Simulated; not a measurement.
# Cs2Cl6Tl2, r2SCAN: a self-consistent calculation at fixed positions

Program: an electronic-structure code (development build), plane waves with its own PAW datasets. The cell is a known structure type with other elements put in, at an estimated volume, with no exact symmetry. It was generated, and needn't be a real material.

## Input

Lengths are in Å, energies in eV and positions fractional. Keys for the starting density, mixing and convergence are left out.

```yaml
crystal:
  lattice:
    - [7.67995562, 0.14450944, -0.09424455]
    - [-3.71482952, 6.60426536, 0.02314919]
    - [-0.0806372, -0.02368512, 6.76809445]
  atoms:
    - { symbol: Cs, position: [0.649818, 0.290757, 0.243096] }
    - { symbol: Cs, position: [0.30937, 0.657478, 0.754274] }
    - { symbol: Cl, position: [0.163062, 0.831122, 0.262269] }
    - { symbol: Cl, position: [0.321784, 0.171274, 0.744136] }
    - { symbol: Cl, position: [0.148332, 0.331549, 0.25289] }
    - { symbol: Cl, position: [0.841796, 0.155584, 0.745351] }
    - { symbol: Cl, position: [0.673385, 0.833436, 0.228217] }
    - { symbol: Cl, position: [0.855333, 0.653517, 0.759385] }
    - { symbol: Tl, position: [0.010294, 0.996378, 0.000585] }
    - { symbol: Tl, position: [0.997249, 0.002046, 0.478954] }
kpoints:
  mp_grid: { grid: [3, 3, 3], shift: [0.5, 0.0, 0.0] }
magnetization:
  spin_polarized: false
scf:
  occupations: { method: fermi_dirac }
  lower_state_search: "off"
hamiltonian:
  pseudopotentials: { kind: paw }
  xc: r2scan
basis:
  ecutwfc: 500
```

## Result

- Free energy: -40804.1723 eV per cell, -4080.4172 eV per atom (its zero depends on the PAW datasets)
- Energy extrapolated to zero smearing: -40804.0756 eV per cell
- Valence electrons: 86
- k-points at the start of the run: 14
- Spin: not polarised

Electrons near each atom are the smooth valence density's integral over a sphere (radii in Å: Cs 1.40, Cl 1.28, Tl 1.40). The spheres may overlap, only waves up to 11 Å⁻¹ are summed, and the values aren't ionic charges.

| Atom | Electrons |
|---|---|
| Cs 1 | 6.67 |
| Cs 2 | 6.67 |
| Cl 3 | 6.19 |
| Cl 4 | 6.18 |
| Cl 5 | 6.18 |
| Cl 6 | 6.19 |
| Cl 7 | 6.18 |
| Cl 8 | 6.16 |
| Tl 9 | 11.20 |
| Tl 10 | 11.21 |

Long-wave Fourier components of the smooth valence density, as its integral over the cell times exp(-iG·r), in electrons:

| h k l | d, Å | Re | Im |
|---|---|---|---|
| 0 0 1 | 6.766 | 0.80 | -1.36 |
| 1 0 0 | 6.763 | 24.2 | -1.61 |
| 0 1 0 | 6.673 | 22.6 | -0.90 |
| 1 -1 0 | 6.548 | 19.6 | -0.11 |
| 1 0 -1 | 4.843 | -2.09 | 0.35 |
| 0 1 -1 | 4.766 | 0.32 | 4.29 |
| 1 -1 -1 | 4.747 | -0.26 | 0.17 |
| 0 1 1 | 4.736 | -0.73 | -1.96 |
| 1 0 1 | 4.726 | 0.92 | 0.96 |
| 1 -1 1 | 4.665 | 1.13 | -1.35 |
| 1 1 0 | 3.913 | 16.4 | 2.18 |
| 2 -1 0 | 3.837 | 16.1 | -0.46 |
| 1 -2 0 | 3.788 | 16.2 | 0.04 |
| 1 1 -1 | 3.414 | -0.98 | 0.68 |

This state isn't known to be the ground state.
